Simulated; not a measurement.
# ReBr6K2, r2SCAN: a self-consistent calculation at fixed positions

Program: an electronic-structure code (development build), plane waves with its own PAW datasets. The cell is strained, with displaced atoms. It was generated, and needn't be a real material.

## Input

Lengths are in Å, energies in eV and positions fractional. Keys for the starting density, mixing and convergence are left out.

```yaml
crystal:
  lattice:
    - [0.025344, 5.191508, 5.225762]
    - [5.22964, 0.015691, 5.235415]
    - [5.211589, 5.18311, 0.033742]
  atoms:
    - { symbol: Re, position: [0.962083, 0.02146, 0.974871] }
    - { symbol: Br, position: [0.77676, 0.238087, 0.231114] }
    - { symbol: Br, position: [0.231866, 0.735233, 0.233053] }
    - { symbol: Br, position: [0.231092, 0.818568, 0.678164] }
    - { symbol: Br, position: [0.7211, 0.18716, 0.796515] }
    - { symbol: Br, position: [0.203667, 0.247684, 0.773117] }
    - { symbol: Br, position: [0.728619, 0.771542, 0.258962] }
    - { symbol: K, position: [0.2285, 0.314346, 0.246069] }
    - { symbol: K, position: [0.755054, 0.718152, 0.737798] }
kpoints:
  mp_grid: { grid: [3, 3, 3], shift: [0.0, 0.5, 0.0] }
magnetization:
  spin_polarized: false
scf:
  occupations: { method: fermi_dirac, width: 0.0211 }
  lower_state_search: "off"
hamiltonian:
  pseudopotentials: { kind: paw }
  xc: r2scan
basis:
  ecutwfc: 500
```

## Result

- Free energy: -30731.1996 eV per cell, -3414.5777 eV per atom (its zero depends on the PAW datasets)
- Energy extrapolated to zero smearing: -30731.1914 eV per cell
- Valence electrons: 75
- k-points at the start of the run: 14
- Spin: not polarised

Electrons near each atom are the smooth valence density's integral over a sphere (radii in Å: Re 1.40, Br 1.40, K 1.40). The spheres may overlap, only waves up to 11 Å⁻¹ are summed, and the values aren't ionic charges.

| Atom | Electrons |
|---|---|
| Re 1 | 13.67 |
| Br 2 | 6.14 |
| Br 3 | 6.10 |
| Br 4 | 6.10 |
| Br 5 | 6.35 |
| Br 6 | 6.17 |
| Br 7 | 6.14 |
| K 8 | 7.80 |
| K 9 | 7.79 |

Long-wave Fourier components of the smooth valence density, as the integral over the cell of the density times exp(-iG·r), in electrons:

| h k l | d, Å | Re | Im |
|---|---|---|---|
| 1 1 1 | 6.034 | 16.6 | 3.22 |
| 0 1 0 | 6.009 | 13.3 | -1.20 |
| 1 0 0 | 5.995 | 15.6 | 2.96 |
| 0 0 1 | 5.982 | 12.9 | 0.99 |
| 1 1 0 | 5.213 | 7.65 | 2.17 |
| 0 1 1 | 5.208 | 8.83 | -0.25 |
| 1 0 1 | 5.179 | 6.84 | 6.38 |
| 1 2 1 | 3.700 | 10.9 | 5.02 |
| 2 1 1 | 3.683 | 13.3 | 0.40 |
| 1 1 2 | 3.675 | 13.3 | -0.11 |
| 1 -1 0 | 3.670 | 12.4 | 6.96 |
| 1 0 -1 | 3.669 | 13.8 | 2.55 |
| 0 1 -1 | 3.666 | 12.1 | -10.4 |
| 2 2 1 | 3.153 | 1.26 | 2.32 |

This state isn't known to be the ground state.
